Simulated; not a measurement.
# CoSe4SnCu2, PBE with spin-orbit coupling: a self-consistent calculation at fixed positions

Program: an electronic-structure code (development build), plane waves with its own PAW datasets. The cell is strained, with displaced atoms. It was generated, and needn't be a real material.

## Input

Lengths are in Å, energies in eV and positions fractional. Keys for the starting density, mixing and convergence are left out.

```yaml
crystal:
  lattice:
    - [-0.003883, 5.858548, 0.003732]
    - [5.866416, -0.003883, 3.5e-05]
    - [2.931232, 2.923607, -5.843179]
  atoms:
    - { symbol: Co, position: [0.96828, 0.017024, 0.997744], spin: 3, spin_axis: [-0.62576, -0.12858, -0.76934] }
    - { symbol: Se, position: [0.370399, 0.368359, 0.748835] }
    - { symbol: Se, position: [0.658689, 0.091088, 0.239445] }
    - { symbol: Se, position: [0.888183, 0.884219, 0.752154] }
    - { symbol: Se, position: [0.098054, 0.624554, 0.275062] }
    - { symbol: Sn, position: [0.518832, 0.490012, 0.996631] }
    - { symbol: Cu, position: [0.832742, 0.256229, 0.486286], spin: 1, spin_axis: [-0.62576, -0.12858, -0.76934] }
    - { symbol: Cu, position: [0.191676, 0.739156, 0.502133], spin: 1, spin_axis: [-0.62576, -0.12858, -0.76934] }
kpoints:
  mp_grid: { grid: [4, 4, 3], shift: [0.5, 0.5, 0.0] }
magnetization:
  noncollinear: true
  spin_orbit: true
scf:
  occupations: { method: fermi_dirac }
hamiltonian:
  pseudopotentials: { kind: paw_fr }
  xc: pbe
basis:
  ecutwfc: 420
```

## Result

- Free energy: -46281.4698 eV per cell, -5785.1837 eV per atom (its zero depends on the PAW datasets)
- Energy extrapolated to zero smearing: -46281.4177 eV per cell
- Valence electrons: 133
- k-points at the start of the run: 48
- Spin: spinor wavefunctions
- Total spin moment of the cell: about (-1.4, -2.3, -0.4) μB

Electrons near each atom are the smooth valence density's integral over a sphere (radii in Å: Co 1.39, Se 1.40, Sn 1.40, Cu 1.40). The spheres may overlap, only waves up to 11 Å⁻¹ are summed, and the values aren't ionic charges. The spin moments are the program's own, under a smooth weight round each atom that overlaps its neighbours', so an atom can show some of a neighbour's spin and they needn't add up to the total.

| Atom | Electrons | Spin moment (x, y, z), μB |
|---|---|---|
| Co 1 | 16.56 | -0.98, -1.63, -0.30 |
| Se 2 | 14.96 | -0.04, -0.06, -0.01 |
| Se 3 | 15.14 | -0.07, -0.11, -0.02 |
| Se 4 | 15.17 | -0.03, -0.05, -0.01 |
| Se 5 | 15.19 | -0.03, -0.04, -0.01 |
| Sn 6 | 12.22 | 0.00, -0.01, 0.00 |
| Cu 7 | 18.56 | -0.03, -0.05, -0.01 |
| Cu 8 | 18.50 | -0.03, -0.05, -0.01 |

Long-wave Fourier components of the smooth valence density, as its integral over the cell times exp(-iG·r), in electrons:

| h k l | d, Å | Re | Im |
|---|---|---|---|
| 0 0 1 | 5.845 | -9.01 | -0.61 |
| 0 1 0 | 5.243 | 4.76 | -1.09 |
| 0 1 1 | 5.243 | 9.72 | -5.16 |
| 1 0 0 | 5.240 | 23.2 | 5.68 |
| 1 0 1 | 5.235 | -6.76 | 4.41 |
| 1 -1 0 | 4.148 | -5.32 | 7.95 |
| 1 1 1 | 4.143 | -5.11 | 3.97 |
| 1 -1 -1 | 3.384 | 46.6 | -46.2 |
| 1 -1 1 | 3.381 | 54.6 | 47.1 |
| 1 1 0 | 3.381 | 47.6 | 45.5 |
| 1 1 2 | 3.378 | 49.1 | -44.5 |
| 1 0 -1 | 3.247 | -15.6 | 9.23 |
| 0 1 -1 | 3.246 | 6.98 | -2.74 |
| 0 1 2 | 3.246 | -0.47 | -6.01 |

This state isn't known to be the ground state.
